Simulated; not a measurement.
# O3LaV, PBE0: a self-consistent calculation at fixed positions

Program: an electronic-structure code (development build), plane waves with its own PAW datasets. The cell matches entry 4124856 of the Crystallography Open Database, at 0.990 times its volume per atom.

## Input

Lengths are in Å, energies in eV and positions fractional. Keys for the starting density, mixing and convergence are left out.

```yaml
crystal:
  lattice:
    - [3.896625, 0.0, 0.0]
    - [0.0, 3.896625, 0.0]
    - [0.0, 0.0, 3.896625]
  atoms:
    - { symbol: O, position: [0.5, 0.5, 0.0], spin: 0.0 }
    - { symbol: O, position: [0.0, 0.5, 0.5], spin: 0.0 }
    - { symbol: O, position: [0.5, 0.0, 0.5], spin: 0.0 }
    - { symbol: La, position: [0.0, 0.0, 0.0], spin: 0.0 }
    - { symbol: V, position: [0.5, 0.5, 0.5], spin: 2.0 }
kpoints:
  mp_grid: { grid: [5, 5, 5], shift: [0, 0, 0] }
magnetization:
  spin_polarized: true
scf:
  occupations: { method: fermi_dirac, width: 0.0196 }
hamiltonian:
  pseudopotentials: { kind: paw }
  xc: pbe0
basis:
  ecutwfc: 420
```

## Result

- Free energy: -10874.6280 eV per cell, -2174.9256 eV per atom (its zero depends on the PAW datasets)
- Energy extrapolated to zero smearing: -10874.6280 eV per cell
- Valence electrons: 42
- k-points at the start of the run: 10
- Spin: collinear
- Total spin moment of the cell: about 2.0 μB

Electrons near each atom are the smooth valence density's integral over a sphere (radii in Å: O 0.95, La 1.40, V 1.40). The spheres may overlap, only waves up to 11 Å⁻¹ are summed, and the values aren't ionic charges. The spin moments are the program's own, from other spheres that don't overlap.

| Atom | Electrons | Spin moment, μB |
|---|---|---|
| O 1 | 5.80 | 0.02 |
| O 2 | 5.80 | 0.02 |
| O 3 | 5.80 | 0.02 |
| La 4 | 8.02 | 0.02 |
| V 5 | 13.37 | 1.46 |

Long-wave Fourier components of the smooth valence density, as the integral over the cell of the density times exp(-iG·r), in electrons:

| h k l | d, Å | Re | Im |
|---|---|---|---|
| 0 0 1 | 3.897 | -9.14 | 0.00 |
| 0 1 0 | 3.897 | -9.14 | 0.00 |
| 1 0 0 | 3.897 | -9.14 | 0.00 |
| 0 1 1 | 2.755 | 6.91 | 0.00 |
| 0 1 -1 | 2.755 | 6.81 | 0.00 |
| 1 0 1 | 2.755 | 6.81 | 0.00 |
| 1 0 -1 | 2.755 | 6.91 | 0.00 |
| 1 1 0 | 2.755 | 6.81 | 0.00 |
| 1 -1 0 | 2.755 | 6.91 | 0.00 |
| 1 1 1 | 2.250 | 6.29 | 0.00 |
| 1 1 -1 | 2.250 | 6.29 | 0.00 |
| 1 -1 1 | 2.250 | 6.29 | 0.00 |
| 1 -1 -1 | 2.250 | 6.20 | 0.00 |
| 0 0 2 | 1.948 | 15.6 | 0.00 |

This state isn't known to be the ground state. A hybrid can settle in a wrong state on a partly filled d or f shell, so these values are doubtful.
